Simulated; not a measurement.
# Li2Cu2S4, PBE: a self-consistent calculation at fixed positions

Program: an electronic-structure code (development build), plane waves with its own PAW datasets. The cell is a known structure type with other elements put in, at an estimated volume. It was generated, and needn't be a real material.

## Input

Lengths are in Å, energies in eV and positions fractional. Keys for the starting density, mixing and convergence are left out.

```yaml
crystal:
  lattice:
    - [1.6930808, 2.93250227, 0.0]
    - [-1.6930808, 2.93250227, 0.0]
    - [0.0, -3.90999574, 12.37959388]
  atoms:
    - { symbol: Li, position: [0.5, 0.5, 0.25] }
    - { symbol: Li, position: [0.5, 0.5, 0.75] }
    - { symbol: Cu, position: [0.0, 0.0, 0.0], spin: 1, spin_axis: [0.0, -0.30118, 0.95357] }
    - { symbol: Cu, position: [0.0, 0.0, 0.5], spin: 1, spin_axis: [0.0, -0.30118, 0.95357] }
    - { symbol: S, position: [0.2662, 0.2662, 0.3993] }
    - { symbol: S, position: [0.2662, 0.2662, 0.8993] }
    - { symbol: S, position: [0.7338, 0.7338, 0.1007] }
    - { symbol: S, position: [0.7338, 0.7338, 0.6007] }
kpoints:
  mp_grid: { grid: [6, 6, 2], shift: [0.0, 0.0, 0.5] }
magnetization:
  noncollinear: true
  spin_orbit: false
scf:
  occupations: { method: fermi_dirac }
hamiltonian:
  pseudopotentials: { kind: paw }
  xc: pbe
basis:
  ecutwfc: 420
```

## Result

- Free energy: -17270.9504 eV per cell, -2158.8688 eV per atom (its zero depends on the PAW datasets)
- Energy extrapolated to zero smearing: -17270.8508 eV per cell
- Valence electrons: 68
- k-points at the start of the run: 21
- Spin: spinor wavefunctions, with every site's spin moment under 0.01 μB

Electrons near each atom are the smooth valence density's integral over a sphere (radii in Å: Li 1.40, Cu 1.40, S 1.32). The spheres may overlap, only waves up to 11 Å⁻¹ are summed, and the values aren't ionic charges.

| Atom | Electrons |
|---|---|
| Li 1 | 2.61 |
| Li 2 | 2.61 |
| Cu 3 | 18.99 |
| Cu 4 | 18.99 |
| S 5 | 5.36 |
| S 6 | 5.36 |
| S 7 | 5.36 |
| S 8 | 5.36 |

Long-wave Fourier components of the smooth valence density, as its integral over the cell times exp(-iG·r), in electrons:

| h k l | d, Å | Re | Im |
|---|---|---|---|
| 0 0 2 | 6.190 | 36.2 | 0.00 |
| 0 0 4 | 3.095 | 24.0 | 0.00 |
| 0 1 0 | 2.897 | 24.0 | 0.00 |
| 1 0 0 | 2.897 | 24.0 | 0.00 |
| 1 1 -2 | 2.897 | 24.0 | 0.00 |
| 0 1 -2 | 2.796 | 22.5 | 0.00 |
| 1 0 -2 | 2.796 | 22.5 | 0.00 |
| 1 1 0 | 2.796 | 22.5 | 0.00 |
| 0 1 2 | 2.479 | 35.9 | 0.00 |
| 1 0 2 | 2.479 | 35.9 | 0.00 |
| 1 1 -4 | 2.479 | 35.9 | 0.00 |
| 0 1 -4 | 2.301 | 19.2 | 0.00 |
| 1 0 -4 | 2.301 | 19.2 | 0.00 |
| 1 1 2 | 2.301 | 19.2 | 0.00 |

This state isn't known to be the ground state.
